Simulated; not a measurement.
# ClBa2, a composed functional: a self-consistent calculation at fixed positions

Program: an electronic-structure code (development build), plane waves with its own PAW datasets. The system is an isolated atom, molecule or cluster in a periodic box.

## Input

Lengths are in Å, energies in eV and positions fractional. Keys for the starting density, mixing and convergence are left out.

```yaml
crystal:
  lattice:
    - [11.081942, 0.0, 0.0]
    - [0.0, 12.914356, 0.0]
    - [0.0, 0.0, 11.832957]
  atoms:
    - { symbol: Cl, position: [0.498465221, 0.424537354, 0.595427614] }
    - { symbol: Ba, position: [0.401562503, 0.655415061, 0.623923869] }
    - { symbol: Ba, position: [0.598437497, 0.344584939, 0.376076131] }
kpoints:
  mp_grid: { grid: [1, 1, 1], shift: [0.0, 0.0, 0.0] }
magnetization:
  spin_polarized: true
scf:
  occupations: { method: fermi_dirac }
hamiltonian:
  pseudopotentials: { kind: paw }
  xc:
    exchange: { pbe: { weight: 1.0, kappa: 1.267, mu: 0.1693 } }
    correlation: { pbe: { weight: 1.0, beta: 0.0797 } }
basis:
  ecutwfc: 420
```

## Result

- Free energy: -12865.9004 eV per cell, -4288.6335 eV per atom (its zero depends on the PAW datasets)
- Energy extrapolated to zero smearing: -12865.8561 eV per cell
- Valence electrons: 27
- k-points at the start of the run: 1
- Spin: collinear
- Total spin moment of the cell: about -0.8 μB

Electrons near each atom are the smooth valence density's integral over a sphere (radii in Å: Cl 1.28, Ba 1.40). The spheres may overlap, only waves up to 11 Å⁻¹ are summed, and the values aren't ionic charges. The spin moments are the program's own, from other spheres that don't overlap.

| Atom | Electrons | Spin moment, μB |
|---|---|---|
| Cl 1 | 6.19 | 0.00 |
| Ba 2 | 7.25 | -0.03 |
| Ba 3 | 7.26 | -0.03 |

Long-wave Fourier components of the smooth valence density, as its integral over the cell times exp(-iG·r), in electrons:

| h k l | d, Å | Re | Im |
|---|---|---|---|
| 0 1 0 | 12.914 | -16.4 | -3.08 |
| 0 0 1 | 11.833 | -18.5 | 3.84 |
| 1 0 0 | 11.082 | -21.2 | -0.08 |
| 0 1 1 | 8.725 | 3.70 | -0.82 |
| 0 1 -1 | 8.725 | 19.4 | 5.79 |
| 1 1 0 | 8.410 | 21.1 | 3.06 |
| 1 -1 0 | 8.410 | 5.62 | -2.89 |
| 1 0 1 | 8.089 | 21.3 | -3.64 |
| 1 0 -1 | 8.089 | 8.26 | 3.67 |
| 1 1 1 | 6.855 | -12.7 | 0.71 |
| 1 1 -1 | 6.855 | -16.7 | -5.56 |
| 1 -1 1 | 6.855 | -13.4 | 5.47 |
| 1 -1 -1 | 6.855 | 4.42 | -0.84 |
| 0 2 0 | 6.457 | -1.83 | 4.97 |

This state isn't known to be the ground state.
